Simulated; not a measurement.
# AgAl2S4, a composed functional: a self-consistent calculation at fixed positions

Program: an electronic-structure code (development build), plane waves with its own PAW datasets. The cell is disordered. It was generated, and needn't be a real material.

## Input

Lengths are in Å, energies in eV and positions fractional. Keys for the starting density, mixing and convergence are left out.

```yaml
crystal:
  lattice:
    - [4.885922, -0.30859, 0.72289]
    - [-0.043454, 5.715583, 0.513084]
    - [-1.026756, 0.78151, 5.903101]
  atoms:
    - { symbol: Ag, position: [0.591832, 0.166413, 0.782829] }
    - { symbol: Al, position: [0.246309, 0.819376, 0.162928] }
    - { symbol: S, position: [0.346767, 0.273537, 0.299742] }
    - { symbol: S, position: [0.642713, 0.599267, 0.980156] }
    - { symbol: S, position: [0.78442, 0.02741, 0.263654] }
    - { symbol: S, position: [0.075615, 0.981009, 0.648632] }
    - { symbol: Al, position: [0.116848, 0.492191, 0.776965] }
kpoints:
  mp_grid: { grid: [4, 3, 3], shift: [0.0, 0.5, 0.5] }
magnetization:
  spin_polarized: false
scf:
  occupations: { method: fermi_dirac, width: 0.0713 }
  lower_state_search: "off"
hamiltonian:
  pseudopotentials: { kind: paw }
  xc: { exchange: { rpbe: 0.74, b88: 0.26 }, correlation: lda }
basis:
  ecutwfc: 420
```

## Result

- Free energy: -12448.1545 eV per cell, -1778.3078 eV per atom (its zero depends on the PAW datasets)
- Energy extrapolated to zero smearing: -12448.1167 eV per cell
- Valence electrons: 49
- k-points at the start of the run: 19
- Spin: not polarised

Electrons near each atom are the smooth valence density's integral over a sphere (radii in Å: Ag 1.40, Al 1.40, S 1.32). The spheres may overlap, only waves up to 11 Å⁻¹ are summed, and the values aren't ionic charges.

| Atom | Electrons |
|---|---|
| Ag 1 | 17.85 |
| Al 2 | 1.56 |
| S 3 | 5.02 |
| S 4 | 5.11 |
| S 5 | 5.07 |
| S 6 | 5.10 |
| Al 7 | 1.60 |

Long-wave Fourier components of the smooth valence density, as its integral over the cell times exp(-iG·r), in electrons:

| h k l | d, Å | Re | Im |
|---|---|---|---|
| 0 0 1 | 5.897 | 4.79 | 11.8 |
| 0 1 0 | 5.594 | 12.2 | -15.1 |
| 1 0 0 | 4.940 | -12.8 | 8.55 |
| 0 1 1 | 4.583 | 4.64 | 6.62 |
| 1 0 -1 | 3.827 | 0.26 | 13.3 |
| 1 -1 0 | 3.799 | -4.57 | -7.25 |
| 1 0 1 | 3.747 | -12.0 | -2.51 |
| 0 1 -1 | 3.681 | -11.8 | -4.66 |
| 1 1 0 | 3.613 | 2.99 | 15.2 |
| 1 -1 -1 | 3.461 | -11.1 | 11.4 |
| 1 1 1 | 3.266 | -8.31 | 2.44 |
| 1 -1 1 | 2.980 | 5.83 | -12.2 |
| 0 0 2 | 2.948 | -15.0 | 4.90 |
| 1 1 -1 | 2.924 | 7.11 | -3.08 |

This state isn't known to be the ground state.
